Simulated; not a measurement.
# Ag2Sr6, PBE: a self-consistent calculation at fixed positions

Program: an electronic-structure code (development build), plane waves with its own PAW datasets. The cell is a known structure type with other elements put in, then strained and with its atoms displaced. It was generated, and needn't be a real material.

## Input

Lengths are in Å, energies in eV and positions fractional. Keys for the starting density, mixing and convergence are left out.

```yaml
crystal:
  lattice:
    - [6.475327, -0.009747, 0.024282]
    - [-0.009747, 6.279972, 0.005448]
    - [0.024282, 0.005448, 6.46068]
  atoms:
    - { symbol: Ag, position: [0.024853, 0.049216, 0.996526] }
    - { symbol: Ag, position: [0.469697, 0.496442, 0.494155] }
    - { symbol: Sr, position: [0.261071, 0.998829, 0.49014] }
    - { symbol: Sr, position: [0.507806, 0.761308, 0.969025] }
    - { symbol: Sr, position: [0.748715, 0.002615, 0.485944] }
    - { symbol: Sr, position: [0.463193, 0.253071, 0.948125] }
    - { symbol: Sr, position: [0.027483, 0.504236, 0.749414] }
    - { symbol: Sr, position: [0.003183, 0.500627, 0.245328] }
kpoints:
  mp_grid: { grid: [3, 3, 3], shift: [0.5, 0.0, 0.0] }
magnetization:
  spin_polarized: false
scf:
  occupations: { method: fermi_dirac }
  lower_state_search: "off"
hamiltonian:
  pseudopotentials: { kind: paw }
  xc: pbe
basis:
  ecutwfc: 420
```

## Result

- Free energy: -36444.4799 eV per cell, -4555.5600 eV per atom (its zero depends on the PAW datasets)
- Energy extrapolated to zero smearing: -36444.3213 eV per cell
- Valence electrons: 98
- k-points at the start of the run: 14
- Spin: not polarised

Electrons near each atom are the smooth valence density's integral over a sphere (radii in Å: Ag 1.40, Sr 1.40). The spheres may overlap, only waves up to 11 Å⁻¹ are summed, and the values aren't ionic charges.

| Atom | Electrons |
|---|---|
| Ag 1 | 18.00 |
| Ag 2 | 18.00 |
| Sr 3 | 8.12 |
| Sr 4 | 8.11 |
| Sr 5 | 8.09 |
| Sr 6 | 8.14 |
| Sr 7 | 8.13 |
| Sr 8 | 8.10 |

Long-wave Fourier components of the smooth valence density, as its integral over the cell times exp(-iG·r), in electrons:

| h k l | d, Å | Re | Im |
|---|---|---|---|
| 1 0 0 | 6.475 | -0.44 | -9.03 |
| 0 0 1 | 6.460 | -0.31 | 2.71 |
| 0 1 0 | 6.280 | -0.40 | -5.52 |
| 1 0 1 | 4.591 | 20.6 | -3.20 |
| 1 0 -1 | 4.556 | 17.5 | 1.95 |
| 1 -1 0 | 4.515 | 18.6 | 6.35 |
| 0 1 1 | 4.507 | 18.4 | -4.24 |
| 1 1 0 | 4.501 | 13.7 | -2.34 |
| 0 1 -1 | 4.499 | 16.8 | -4.17 |
| 1 -1 1 | 3.708 | 1.78 | 0.46 |
| 1 1 1 | 3.704 | -4.08 | -10.4 |
| 1 -1 -1 | 3.694 | 1.54 | -0.12 |
| 1 1 -1 | 3.682 | -1.55 | -9.11 |
| 2 0 0 | 3.238 | 34.2 | 1.30 |

This state isn't known to be the ground state.
